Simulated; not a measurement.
# In4As4Ca2, a composed functional: a self-consistent calculation at fixed positions

Program: an electronic-structure code (development build), plane waves with its own PAW datasets. The cell is strained, with displaced atoms. It was generated, and needn't be a real material.

## Input

Lengths are in Å, energies in eV and positions fractional. Keys for the starting density, mixing and convergence are left out.

```yaml
crystal:
  lattice:
    - [4.414297, 0.002389, -0.040668]
    - [-2.20508, 3.532012, -0.12892]
    - [-0.173782, -0.736456, 18.094937]
  atoms:
    - { symbol: In, position: [0.318289, 0.665999, 0.177971] }
    - { symbol: In, position: [0.672439, 0.341667, 0.672406] }
    - { symbol: In, position: [0.336997, 0.657717, 0.320637] }
    - { symbol: In, position: [0.673716, 0.350488, 0.825188] }
    - { symbol: As, position: [0.32618, 0.651765, 0.601738] }
    - { symbol: As, position: [0.641504, 0.312533, 0.104151] }
    - { symbol: As, position: [0.318793, 0.674428, 0.898139] }
    - { symbol: As, position: [0.68186, 0.361364, 0.390365] }
    - { symbol: Ca, position: [0.004225, 0.020262, 0.001743] }
    - { symbol: Ca, position: [0.010339, 0.964031, 0.498194] }
kpoints:
  mp_grid: { grid: [5, 5, 1], shift: [0.5, 0.5, 0.5] }
magnetization:
  spin_polarized: false
scf:
  occupations: { method: fermi_dirac }
  lower_state_search: "off"
hamiltonian:
  pseudopotentials: { kind: paw }
  xc: { exchange: pbe, correlation: lyp }
basis:
  ecutwfc: 420
```

## Result

- Free energy: -45443.3989 eV per cell, -4544.3399 eV per atom (its zero depends on the PAW datasets)
- Energy extrapolated to zero smearing: -45443.3974 eV per cell
- Valence electrons: 132
- k-points at the start of the run: 13
- Spin: not polarised

Electrons near each atom are the smooth valence density's integral over a sphere (radii in Å: In 1.40, As 1.40, Ca 1.40). The spheres may overlap, only waves up to 11 Å⁻¹ are summed, and the values aren't ionic charges.

| Atom | Electrons |
|---|---|
| In 1 | 11.49 |
| In 2 | 11.46 |
| In 3 | 11.52 |
| In 4 | 11.44 |
| As 5 | 14.13 |
| As 6 | 14.10 |
| As 7 | 14.10 |
| As 8 | 14.13 |
| Ca 9 | 8.41 |
| Ca 10 | 8.43 |

Long-wave Fourier components of the smooth valence density, as its integral over the cell times exp(-iG·r), in electrons:

| h k l | d, Å | Re | Im |
|---|---|---|---|
| 0 0 1 | 18.045 | 0.25 | -1.33 |
| 0 0 2 | 9.023 | 3.99 | -0.10 |
| 0 0 3 | 6.015 | 1.22 | 2.54 |
| 0 0 4 | 4.511 | -39.5 | -1.84 |
| 1 -1 0 | 3.741 | -27.4 | -2.92 |
| 1 0 0 | 3.741 | -25.8 | -1.83 |
| 1 0 -1 | 3.707 | 2.42 | -2.73 |
| 1 -1 1 | 3.684 | 1.29 | 1.03 |
| 1 -1 -1 | 3.643 | -5.47 | 1.65 |
| 1 0 1 | 3.620 | -4.78 | 0.13 |
| 0 0 5 | 3.609 | -0.17 | 0.83 |
| 1 0 -2 | 3.531 | 18.4 | -3.60 |
| 0 1 0 | 3.524 | -29.5 | 1.26 |
| 0 1 -1 | 3.514 | 0.82 | -2.43 |

This state isn't known to be the ground state.
